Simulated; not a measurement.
# K4HgP2, LDA with spin-orbit coupling: a self-consistent calculation at fixed positions

Program: an electronic-structure code (development build), plane waves with its own PAW datasets. The cell matches entry 7222949 of the Crystallography Open Database, at 0.982 times its volume per atom.

## Input

Lengths are in Å, energies in eV and positions fractional. Keys for the starting density, mixing and convergence are left out.

```yaml
crystal:
  lattice:
    - [2.81841285, 1.62721471, 8.93814087]
    - [-2.81841285, 1.62721471, 8.93814087]
    - [0.0, -3.25441948, 8.93814087]
  atoms:
    - { symbol: K, position: [0.3891, 0.3891, 0.3891] }
    - { symbol: K, position: [0.6109, 0.6109, 0.6109] }
    - { symbol: Hg, position: [0.0, 0.0, 0.0] }
    - { symbol: P, position: [0.0883, 0.0883, 0.0883] }
    - { symbol: P, position: [0.9117, 0.9117, 0.9117] }
    - { symbol: K, position: [0.208, 0.208, 0.208] }
    - { symbol: K, position: [0.792, 0.792, 0.792] }
kpoints:
  mp_grid: { grid: [4, 4, 4], shift: [0.5, 0.5, 0.5] }
magnetization:
  noncollinear: true
  spin_orbit: true
scf:
  occupations: { method: cold, width: 0.2183 }
hamiltonian:
  pseudopotentials: { kind: paw_fr }
  xc: lda
basis:
  ecutwfc: 420
```

## Result

- Free energy: -21001.3640 eV per cell, -3000.1949 eV per atom (its zero depends on the PAW datasets)
- Energy extrapolated to zero smearing: -21001.3640 eV per cell
- Valence electrons: 66
- k-points at the start of the run: 10
- Spin: spinor wavefunctions, with every site's spin moment under 0.01 μB

Electrons near each atom are the smooth valence density's integral over a sphere (radii in Å: K 1.40, Hg 1.40, P 1.39). The spheres may overlap, only waves up to 11 Å⁻¹ are summed, and the values aren't ionic charges.

| Atom | Electrons |
|---|---|
| K 1 | 7.83 |
| K 2 | 7.83 |
| Hg 3 | 18.79 |
| P 4 | 4.39 |
| P 5 | 4.39 |
| K 6 | 7.84 |
| K 7 | 7.84 |

Long-wave Fourier components of the smooth valence density, as its integral over the cell times exp(-iG·r), in electrons:

| h k l | d, Å | Re | Im |
|---|---|---|---|
| 1 1 1 | 8.938 | 14.4 | 0.00 |
| 0 0 1 | 4.803 | 15.7 | 0.00 |
| 0 1 0 | 4.803 | 15.7 | 0.00 |
| 1 0 0 | 4.803 | 15.7 | 0.00 |
| 1 1 0 | 4.587 | 9.96 | 0.00 |
| 0 1 1 | 4.587 | 9.96 | 0.00 |
| 1 0 1 | 4.587 | 9.96 | 0.00 |
| 2 2 2 | 4.469 | 2.50 | 0.00 |
| 1 1 2 | 3.946 | 5.94 | 0.00 |
| 1 2 1 | 3.946 | 5.94 | 0.00 |
| 2 1 1 | 3.946 | 5.94 | 0.00 |
| 2 2 1 | 3.610 | 31.7 | 0.00 |
| 1 2 2 | 3.610 | 31.7 | 0.00 |
| 2 1 2 | 3.610 | 31.7 | 0.00 |

This state isn't known to be the ground state.
